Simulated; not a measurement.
# CoSe4SnCu2, PBE +U: a self-consistent calculation at fixed positions

Program: an electronic-structure code (development build), plane waves with its own PAW datasets. The cell matches entry 1533615 of the Crystallography Open Database, at 1.022 times its volume per atom.

## Input

Lengths are in Å, energies in eV and positions fractional. Keys for the starting density, mixing and convergence are left out.

```yaml
crystal:
  lattice:
    - [0.0, 5.708329, 0.0]
    - [5.708329, 0.0, 0.0]
    - [2.854164, 2.854164, -5.697955]
  atoms:
    - { symbol: Co, position: [0.0, 0.0, 0.0] }
    - { symbol: Se, position: [0.3702, 0.3702, 0.7384] }
    - { symbol: Se, position: [0.6298, 0.1086, 0.2616] }
    - { symbol: Se, position: [0.8914, 0.8914, 0.7384] }
    - { symbol: Se, position: [0.1086, 0.6298, 0.2616] }
    - { symbol: Sn, position: [0.5, 0.5, 0.0] }
    - { symbol: Cu, position: [0.75, 0.25, 0.5] }
    - { symbol: Cu, position: [0.25, 0.75, 0.5] }
kpoints:
  mp_grid: { grid: [4, 4, 3], shift: [0.5, 0.5, 0.5] }
magnetization:
  spin_polarized: true
  magnetic_field: -345.64
scf:
  occupations: { method: fermi_dirac }
hamiltonian:
  pseudopotentials: { kind: paw }
  xc: pbe
  hubbard:
    projectors: all-electron-ortho-atomic
    sites:
      - { species: Co, l: d, u_eff: 3.95 }
      - { species: Cu, l: d, u_eff: 3.26 }
basis:
  ecutwfc: 420
```

## Result

- Free energy: -46277.0444 eV per cell, -5784.6305 eV per atom (its zero depends on the PAW datasets)
- Energy extrapolated to zero smearing: -46277.0394 eV per cell
- Valence electrons: 133
- k-points at the start of the run: 16
- Spin: collinear
- Total spin moment of the cell: about -3.0 μB

Electrons near each atom are the smooth valence density's integral over a sphere (radii in Å: Co 1.39, Se 1.40, Sn 1.40, Cu 1.40). The spheres may overlap, only waves up to 11 Å⁻¹ are summed, and the values aren't ionic charges. The spin moments are the program's own, from other spheres that don't overlap.

| Atom | Electrons | Spin moment, μB |
|---|---|---|
| Co 1 | 16.28 | -2.44 |
| Se 2 | 15.14 | -0.04 |
| Se 3 | 15.14 | -0.04 |
| Se 4 | 15.14 | -0.04 |
| Se 5 | 15.14 | -0.04 |
| Sn 6 | 12.26 | -0.01 |
| Cu 7 | 18.60 | -0.03 |
| Cu 8 | 18.60 | -0.03 |

Long-wave Fourier components of the smooth valence density, as its integral over the cell times exp(-iG·r), in electrons:

| h k l | d, Å | Re | Im |
|---|---|---|---|
| 0 0 1 | 5.698 | -12.2 | 0.00 |
| 0 1 0 | 5.104 | 6.37 | 0.00 |
| 0 1 1 | 5.104 | 6.37 | 0.00 |
| 1 0 0 | 5.104 | 6.37 | 0.00 |
| 1 0 1 | 5.104 | 6.37 | 0.00 |
| 1 -1 0 | 4.036 | -8.41 | 0.00 |
| 1 1 1 | 4.036 | -8.41 | 0.00 |
| 1 -1 -1 | 3.294 | 52.1 | -45.8 |
| 1 1 0 | 3.294 | 52.1 | 45.8 |
| 1 1 2 | 3.294 | 52.1 | -45.8 |
| 1 -1 1 | 3.294 | 52.1 | 45.8 |
| 0 1 2 | 3.162 | 2.08 | 0.00 |
| 0 1 -1 | 3.162 | 2.08 | 0.00 |
| 1 0 2 | 3.162 | 2.08 | 0.00 |

This state isn't known to be the ground state.
